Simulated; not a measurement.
# Ca12O12, r2SCAN +U: a self-consistent calculation at fixed positions

Program: an electronic-structure code (development build), plane waves with its own PAW datasets. The cell is a crystal's, with a point defect. It was generated, and needn't be a real material.

## Input

Lengths are in Å, energies in eV and positions fractional. Keys for the starting density, mixing and convergence are left out.

```yaml
crystal:
  lattice:
    - [0.0, 4.80463055, 4.80463055]
    - [4.80463055, 0.0, 4.80463055]
    - [7.20694583, 7.20694583, 0.0]
  atoms:
    - { symbol: Ca, position: [0.0, 0.0, 0.0] }
    - { symbol: Ca, position: [0.0, 0.0, 0.333333333] }
    - { symbol: Ca, position: [0.007340208, 0.007340208, 0.661773195] }
    - { symbol: Ca, position: [0.007340208, 0.492659792, 0.004893472] }
    - { symbol: Ca, position: [0.0, 0.5, 0.333333333] }
    - { symbol: Ca, position: [0.007340208, 0.492659792, 0.661773195] }
    - { symbol: Ca, position: [0.492659792, 0.007340208, 0.004893472] }
    - { symbol: Ca, position: [0.5, 0.0, 0.333333333] }
    - { symbol: Ca, position: [0.492659792, 0.007340208, 0.661773195] }
    - { symbol: Ca, position: [0.492659792, 0.492659792, 0.004893472] }
    - { symbol: Ca, position: [0.5, 0.5, 0.333333333] }
    - { symbol: Ca, position: [0.5, 0.5, 0.666666667] }
    - { symbol: O, position: [0.25, 0.25, 0.166666667] }
    - { symbol: O, position: [0.25, 0.25, 0.5] }
    - { symbol: O, position: [0.25, 0.25, 0.833333333] }
    - { symbol: O, position: [0.25, 0.75, 0.166666667] }
    - { symbol: O, position: [0.25, 0.75, 0.5] }
    - { symbol: O, position: [0.25, 0.75, 0.833333333] }
    - { symbol: O, position: [0.75, 0.25, 0.166666667] }
    - { symbol: O, position: [0.75, 0.25, 0.5] }
    - { symbol: O, position: [0.75, 0.25, 0.833333333] }
    - { symbol: O, position: [0.75, 0.75, 0.166666667] }
    - { symbol: O, position: [0.75, 0.75, 0.5] }
    - { symbol: O, position: [0.75, 0.75, 0.833333333], spin: 1.0 }
kpoints:
  mp_grid: { grid: [3, 3, 2], shift: [0.0, 0.0, 0.0] }
magnetization:
  spin_polarized: true
scf:
  occupations: { method: fermi_dirac }
hamiltonian:
  pseudopotentials: { kind: paw }
  xc: r2scan
  hubbard:
    projectors: all-electron-ortho-atomic
    sites: [{ species: O, l: p, u_eff: 6.09 }]
basis:
  ecutwfc: 500
total_charge: 1
```

## Result

- Free energy: -28720.2677 eV per cell, -1196.6778 eV per atom (its zero depends on the PAW datasets)
- Energy extrapolated to zero smearing: -28720.2677 eV per cell
- Valence electrons: 191
- k-points at the start of the run: 8
- Spin: collinear
- Total spin moment of the cell: about 1.0 μB

Electrons near each atom are the smooth valence density's integral over a sphere (radii in Å: Ca 1.40, O 0.95). The spheres may overlap, only waves up to 11 Å⁻¹ are summed, and the values aren't ionic charges. The spin moments are the program's own, from other spheres that don't overlap.

| Atom | Electrons | Spin moment, μB |
|---|---|---|
| Ca 1 | 8.57 | 0.00 |
| Ca 2 | 8.57 | 0.00 |
| Ca 3 | 8.57 | 0.00 |
| Ca 4 | 8.57 | 0.00 |
| Ca 5 | 8.57 | 0.00 |
| Ca 6 | 8.57 | 0.00 |
| Ca 7 | 8.57 | 0.00 |
| Ca 8 | 8.57 | 0.00 |
| Ca 9 | 8.57 | 0.00 |
| Ca 10 | 8.57 | 0.00 |
| Ca 11 | 8.57 | 0.00 |
| Ca 12 | 8.57 | 0.00 |
| O 13 | 5.80 | 0.01 |
| O 14 | 5.80 | 0.01 |
| O 15 | 5.77 | 0.00 |
| O 16 | 5.77 | 0.00 |
| O 17 | 5.77 | 0.00 |
| O 18 | 5.77 | 0.00 |
| O 19 | 5.77 | 0.00 |
| O 20 | 5.77 | 0.00 |
| O 21 | 5.77 | 0.00 |
| O 22 | 5.77 | 0.01 |
| O 23 | 5.77 | 0.01 |
| O 24 | 5.50 | 0.88 |

Long-wave Fourier components of the smooth valence density, as its integral over the cell times exp(-iG·r), in electrons:

| h k l | d, Å | Re | Im |
|---|---|---|---|
| 0 0 1 | 8.322 | -0.85 | -1.47 |
| 1 1 1 | 5.884 | 1.04 | 1.80 |
| 0 1 1 | 5.548 | 1.07 | -0.61 |
| 1 0 1 | 5.548 | 1.07 | -0.61 |
| 0 1 0 | 5.548 | 0.00 | -2.55 |
| 1 0 0 | 5.548 | 0.00 | -2.55 |
| 1 1 2 | 4.805 | -1.15 | 2.00 |
| 1 1 0 | 4.805 | 0.42 | 0.00 |
| 0 0 2 | 4.161 | 1.23 | -2.13 |
| 0 1 2 | 4.037 | -0.17 | -0.10 |
| 1 0 2 | 4.037 | -0.17 | -0.10 |
| 0 1 -1 | 4.037 | -1.25 | -0.72 |
| 1 0 -1 | 4.037 | -1.25 | -0.72 |
| 1 1 3 | 3.397 | -0.08 | 0.00 |

This state isn't known to be the ground state.
